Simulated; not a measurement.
# HgCe, a composed functional: a self-consistent calculation at fixed positions

Program: an electronic-structure code (development build), plane waves with its own PAW datasets. The cell is a known structure type with other elements put in, at an estimated volume. It was generated, and needn't be a real material.

## Input

Lengths are in Å, energies in eV and positions fractional. Keys for the starting density, mixing and convergence are left out.

```yaml
crystal:
  lattice:
    - [3.874077, 0.0, 0.0]
    - [0.0, 3.874077, 0.0]
    - [0.0, 0.0, 3.874077]
  atoms:
    - { symbol: Hg, position: [0.0, 0.0, 0.0] }
    - { symbol: Ce, position: [0.5, 0.5, 0.5] }
kpoints:
  mp_grid: { grid: [5, 5, 5], shift: [0.5, 0.5, 0.5] }
magnetization:
  spin_polarized: false
scf:
  occupations: { method: gaussian, width: 0.0333 }
  lower_state_search: "off"
hamiltonian:
  pseudopotentials: { kind: paw }
  xc: { exchange: { pbe: 0.43, rpw86: 0.57 }, correlation: pbe }
basis:
  ecutwfc: 420
```

## Result

- Free energy: -20468.7290 eV per cell, -10234.3645 eV per atom (its zero depends on the PAW datasets)
- Energy extrapolated to zero smearing: -20468.7233 eV per cell
- Valence electrons: 32
- k-points at the start of the run: 10
- Spin: not polarised

Electrons near each atom are the smooth valence density's integral over a sphere (radii in Å: Hg 1.40, Ce 1.40). The spheres may overlap, only waves up to 11 Å⁻¹ are summed, and the values aren't ionic charges.

| Atom | Electrons |
|---|---|
| Hg 1 | 18.64 |
| Ce 2 | 9.27 |

Long-wave Fourier components of the smooth valence density, as its integral over the cell times exp(-iG·r), in electrons:

| h k l | d, Å | Re | Im |
|---|---|---|---|
| 0 0 1 | 3.874 | 8.47 | 0.00 |
| 0 1 0 | 3.874 | 8.47 | 0.00 |
| 1 0 0 | 3.874 | 8.47 | 0.00 |
| 0 1 1 | 2.739 | 15.3 | 0.00 |
| 0 1 -1 | 2.739 | 15.3 | 0.00 |
| 1 0 1 | 2.739 | 15.3 | 0.00 |
| 1 0 -1 | 2.739 | 15.3 | 0.00 |
| 1 1 0 | 2.739 | 15.3 | 0.00 |
| 1 -1 0 | 2.739 | 15.3 | 0.00 |
| 1 1 1 | 2.237 | 6.62 | 0.00 |
| 1 1 -1 | 2.237 | 6.62 | 0.00 |
| 1 -1 1 | 2.237 | 6.62 | 0.00 |
| 1 -1 -1 | 2.237 | 6.62 | 0.00 |
| 0 0 2 | 1.937 | 8.67 | 0.00 |

This state isn't known to be the ground state.
